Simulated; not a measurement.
# Ir4Eu2, a composed functional: a self-consistent calculation at fixed positions

Program: an electronic-structure code (development build), plane waves with its own PAW datasets. The cell is a known structure type with other elements put in, then strained and with its atoms displaced. It was generated, and needn't be a real material.

## Input

Lengths are in Å, energies in eV and positions fractional. Keys for the starting density, mixing and convergence are left out.

```yaml
crystal:
  lattice:
    - [0.033692, 3.995992, 3.880354]
    - [3.956266, -0.002213, 3.916259]
    - [3.915125, 3.990756, 0.038928]
  atoms:
    - { symbol: Ir, position: [0.604075, 0.605362, 0.663567] }
    - { symbol: Ir, position: [0.128063, 0.621184, 0.613416] }
    - { symbol: Ir, position: [0.602846, 0.627505, 0.123908] }
    - { symbol: Ir, position: [0.595009, 0.125973, 0.65142] }
    - { symbol: Eu, position: [0.021921, 0.998025, 0.976305] }
    - { symbol: Eu, position: [0.29963, 0.191722, 0.250817] }
kpoints:
  mp_grid: { grid: [4, 4, 4], shift: [0.5, 0.5, 0.5] }
magnetization:
  spin_polarized: false
scf:
  occupations: { method: fermi_dirac, width: 0.0532 }
  lower_state_search: "off"
hamiltonian:
  pseudopotentials: { kind: paw }
  xc: { exchange: { rpw86: 0.6, slater: 0.4 }, correlation: pbesol }
basis:
  ecutwfc: 420
```

## Result

- Free energy: -64811.6084 eV per cell, -10801.9347 eV per atom (its zero depends on the PAW datasets)
- Energy extrapolated to zero smearing: -64811.2959 eV per cell
- Valence electrons: 102
- k-points at the start of the run: 32
- Spin: not polarised

Electrons near each atom are the smooth valence density's integral over a sphere (radii in Å: Ir 1.40, Eu 1.40). The spheres may overlap, only waves up to 11 Å⁻¹ are summed, and the values aren't ionic charges.

| Atom | Electrons |
|---|---|
| Ir 1 | 15.89 |
| Ir 2 | 15.87 |
| Ir 3 | 15.91 |
| Ir 4 | 15.89 |
| Eu 5 | 14.79 |
| Eu 6 | 14.81 |

Long-wave Fourier components of the smooth valence density, as its integral over the cell times exp(-iG·r), in electrons:

| h k l | d, Å | Re | Im |
|---|---|---|---|
| 0 1 0 | 4.569 | -2.62 | 5.68 |
| 1 1 1 | 4.566 | -4.56 | -7.62 |
| 1 0 0 | 4.512 | -14.2 | 0.02 |
| 0 0 1 | 4.504 | -2.57 | 10.7 |
| 1 0 1 | 3.994 | -2.98 | 3.78 |
| 0 1 1 | 3.918 | 2.56 | -2.31 |
| 1 1 0 | 3.878 | 2.23 | -1.82 |
| 1 -1 0 | 2.800 | 15.8 | -6.91 |
| 1 1 2 | 2.795 | 17.7 | 2.80 |
| 2 1 1 | 2.784 | 16.9 | -0.91 |
| 1 2 1 | 2.783 | 16.9 | 4.55 |
| 0 1 -1 | 2.781 | 16.5 | 3.57 |
| 1 0 -1 | 2.730 | 15.5 | 0.89 |
| 1 -1 1 | 2.403 | 16.1 | -14.3 |

This state isn't known to be the ground state.
